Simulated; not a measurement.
# O4F4In4, r2SCAN: a self-consistent calculation at fixed positions

Program: an electronic-structure code (development build), plane waves with its own PAW datasets. The cell is a slab in vacuum. It was generated, and needn't be a real material.

## Input

Lengths are in Å, energies in eV and positions fractional. Keys for the starting density, mixing and convergence are left out.

```yaml
crystal:
  lattice:
    - [6.381971, 0.0, 0.0]
    - [2.237019, -5.234981, 0.0]
    - [0.0, 0.0, 14.584769]
  atoms:
    - { symbol: O, position: [0.589689, 0.934931, 0.048893] }
    - { symbol: O, position: [0.156291, 0.125631, 0.14162] }
    - { symbol: O, position: [0.74897, 0.812331, 0.218498] }
    - { symbol: O, position: [0.186816, 0.61768, 0.131372] }
    - { symbol: F, position: [0.380763, 0.219781, 0.297867] }
    - { symbol: F, position: [0.676086, 0.369179, 0.130012] }
    - { symbol: F, position: [0.892922, 0.210446, 0.302093] }
    - { symbol: F, position: [0.372953, 0.728314, 0.296498] }
    - { symbol: In, position: [0.291294, 0.287521, 0.037803] }
    - { symbol: In, position: [0.457834, 0.782111, 0.159621] }
    - { symbol: In, position: [0.054458, 0.454608, 0.247368] }
    - { symbol: In, position: [0.890891, 0.977885, 0.10686] }
kpoints:
  mp_grid: { grid: [3, 4, 1], shift: [0.5, 0.5, 0.0] }
magnetization:
  spin_polarized: false
scf:
  occupations: { method: fermi_dirac, width: 0.0548 }
  lower_state_search: "off"
hamiltonian:
  pseudopotentials: { kind: paw }
  xc: r2scan
basis:
  ecutwfc: 500
```

## Result

- Free energy: -27956.9640 eV per cell, -2329.7470 eV per atom (its zero depends on the PAW datasets)
- Energy extrapolated to zero smearing: -27956.9370 eV per cell
- Valence electrons: 104
- k-points at the start of the run: 6
- Spin: not polarised

Electrons near each atom are the smooth valence density's integral over a sphere (radii in Å: O 0.95, F 0.96, In 1.40). The spheres may overlap, only waves up to 11 Å⁻¹ are summed, and the values aren't ionic charges.

| Atom | Electrons |
|---|---|
| O 1 | 5.60 |
| O 2 | 5.68 |
| O 3 | 5.56 |
| O 4 | 5.63 |
| F 5 | 6.61 |
| F 6 | 6.72 |
| F 7 | 6.61 |
| F 8 | 6.62 |
| In 9 | 11.37 |
| In 10 | 11.48 |
| In 11 | 11.24 |
| In 12 | 11.34 |

Long-wave Fourier components of the smooth valence density, as its integral over the cell times exp(-iG·r), in electrons:

| h k l | d, Å | Re | Im |
|---|---|---|---|
| 0 0 1 | 14.585 | 41.7 | -75.7 |
| 0 0 2 | 7.292 | -22.9 | -39.0 |
| 1 0 0 | 5.869 | -1.82 | -10.3 |
| 1 0 1 | 5.444 | -9.27 | -5.07 |
| 1 0 -1 | 5.444 | 2.11 | -1.34 |
| 0 1 0 | 5.235 | 4.71 | -5.38 |
| 1 1 0 | 5.003 | -9.87 | -0.45 |
| 0 1 1 | 4.927 | 7.54 | -1.14 |
| 0 1 -1 | 4.927 | 7.72 | -1.06 |
| 0 0 3 | 4.862 | -5.52 | -5.19 |
| 1 1 1 | 4.733 | -11.6 | 10.1 |
| 1 1 -1 | 4.733 | -0.91 | 2.53 |
| 1 0 2 | 4.572 | -4.61 | 0.15 |
| 1 0 -2 | 4.572 | -8.33 | -0.32 |

This state isn't known to be the ground state.
